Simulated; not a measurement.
# FeTiO2, r2SCAN: a self-consistent calculation at fixed positions

Program: an electronic-structure code (development build), plane waves with its own PAW datasets. The cell is a known structure type with other elements put in, at an estimated volume. It was generated, and needn't be a real material.

## Input

Lengths are in Å, energies in eV and positions fractional. Keys for the starting density, mixing and convergence are left out.

```yaml
crystal:
  lattice:
    - [0.69530502, -2.82014029, 0.0]
    - [0.69530502, -1.3243533, -2.4898373]
    - [5.37157338, 2.82014029, 0.0]
  atoms:
    - { symbol: Fe, position: [0.0, 0.0, 0.0] }
    - { symbol: Ti, position: [0.0, 0.5, 0.5] }
    - { symbol: O, position: [0.222, 0.889, 0.333] }
    - { symbol: O, position: [0.778, 0.111, 0.667] }
kpoints:
  mp_grid: { grid: [7, 7, 3], shift: [0.0, 0.0, 0.5] }
magnetization:
  spin_polarized: false
scf:
  occupations: { method: cold, width: 0.093 }
  lower_state_search: "off"
hamiltonian:
  pseudopotentials: { kind: paw }
  xc: r2scan
basis:
  ecutwfc: 500
```

## Result

- Free energy: -8129.0658 eV per cell, -2032.2664 eV per atom (its zero depends on the PAW datasets)
- Energy extrapolated to zero smearing: -8129.0693 eV per cell
- Valence electrons: 40
- k-points at the start of the run: 44
- Spin: not polarised

Electrons near each atom are the smooth valence density's integral over a sphere (radii in Å: Fe 1.40, Ti 1.40, O 0.95). The spheres may overlap, only waves up to 11 Å⁻¹ are summed, and the values aren't ionic charges.

| Atom | Electrons |
|---|---|
| Fe 1 | 15.67 |
| Ti 2 | 12.33 |
| O 3 | 5.89 |
| O 4 | 5.89 |

Long-wave Fourier components of the smooth valence density, as its integral over the cell times exp(-iG·r), in electrons:

| h k l | d, Å | Re | Im |
|---|---|---|---|
| 0 0 1 | 5.830 | -1.18 | 0.00 |
| 0 0 2 | 2.915 | 14.0 | 0.00 |
| 0 1 0 | 2.490 | 9.92 | 0.00 |
| 1 0 -1 | 2.490 | 9.92 | 0.00 |
| 1 1 0 | 2.490 | 9.92 | 0.00 |
| 0 1 1 | 2.417 | 17.1 | 0.00 |
| 1 0 0 | 2.417 | 17.1 | 0.00 |
| 1 1 -1 | 2.417 | 17.1 | 0.00 |
| 0 1 -1 | 2.180 | 8.03 | 0.00 |
| 1 0 -2 | 2.180 | 8.03 | 0.00 |
| 1 1 1 | 2.180 | 8.03 | 0.00 |
| 0 1 2 | 2.042 | -2.29 | 0.00 |
| 1 0 1 | 2.042 | -2.29 | 0.00 |
| 1 1 -2 | 2.042 | -2.29 | 0.00 |

This state isn't known to be the ground state.
